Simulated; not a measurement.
# Tl2O6N3, PBE: a self-consistent calculation at fixed positions

Program: an electronic-structure code (development build), plane waves with its own PAW datasets. The cell is a known structure type with other elements put in, then strained and with its atoms displaced. It was generated, and needn't be a real material.

## Input

Lengths are in Å, energies in eV and positions fractional. Keys for the starting density, mixing and convergence are left out.

```yaml
crystal:
  lattice:
    - [3.883318, 2.223352, 3.199616]
    - [-3.937443, 2.348654, 3.177049]
    - [0.081452, -4.607637, 3.213806]
  atoms:
    - { symbol: Tl, position: [0.089374, 0.092773, 0.093272] }
    - { symbol: O, position: [0.301379, 0.185503, 0.674156] }
    - { symbol: O, position: [0.670071, 0.300439, 0.181202] }
    - { symbol: O, position: [0.199402, 0.665461, 0.295663] }
    - { symbol: O, position: [0.888152, 0.203456, 0.696336] }
    - { symbol: O, position: [0.696992, 0.903462, 0.200785] }
    - { symbol: O, position: [0.203293, 0.696783, 0.902838] }
    - { symbol: "N", position: [0.080388, 0.135941, 0.594687] }
    - { symbol: "N", position: [0.572072, 0.086857, 0.138789] }
    - { symbol: "N", position: [0.121968, 0.579793, 0.074033] }
    - { symbol: Tl, position: [0.626761, 0.636615, 0.630404] }
kpoints:
  mp_grid: { grid: [3, 3, 3], shift: [0.0, 0.0, 0.5] }
magnetization:
  spin_polarized: false
scf:
  occupations: { method: fermi_dirac }
  lower_state_search: "off"
hamiltonian:
  pseudopotentials: { kind: paw }
  xc: pbe
basis:
  ecutwfc: 420
```

## Result

- Free energy: -27432.2455 eV per cell, -2493.8405 eV per atom (its zero depends on the PAW datasets)
- Energy extrapolated to zero smearing: -27432.1985 eV per cell
- Valence electrons: 77
- k-points at the start of the run: 14
- Spin: not polarised

Electrons near each atom are the smooth valence density's integral over a sphere (radii in Å: Tl 1.40, O 0.95, N 1.02). The spheres may overlap, only waves up to 11 Å⁻¹ are summed, and the values aren't ionic charges.

| Atom | Electrons |
|---|---|
| Tl 1 | 11.16 |
| O 2 | 5.75 |
| O 3 | 5.76 |
| O 4 | 5.66 |
| O 5 | 5.91 |
| O 6 | 5.84 |
| O 7 | 5.92 |
| N 8 | 5.76 |
| N 9 | 5.63 |
| N 10 | 5.57 |
| Tl 11 | 11.07 |

Long-wave Fourier components of the smooth valence density, as its integral over the cell times exp(-iG·r), in electrons:

| h k l | d, Å | Re | Im |
|---|---|---|---|
| 0 0 1 | 5.615 | 7.21 | -3.39 |
| 0 1 0 | 5.575 | 6.54 | -3.73 |
| 1 0 0 | 5.501 | 5.83 | -3.52 |
| 0 1 -1 | 4.017 | 3.78 | 5.01 |
| 1 0 1 | 3.952 | 8.22 | -6.26 |
| 1 1 0 | 3.923 | 7.83 | -6.22 |
| 1 -1 0 | 3.909 | 3.23 | 6.17 |
| 1 0 -1 | 3.907 | 4.62 | -5.85 |
| 0 1 1 | 3.899 | 7.33 | -6.32 |
| 1 -1 1 | 3.253 | -10.8 | 10.8 |
| 1 1 -1 | 3.235 | -10.6 | 11.6 |
| 1 1 1 | 3.197 | 18.2 | 7.94 |
| 1 -1 -1 | 3.165 | -10.6 | -12.0 |
| 0 0 2 | 2.808 | -9.25 | -25.6 |

This state isn't known to be the ground state.
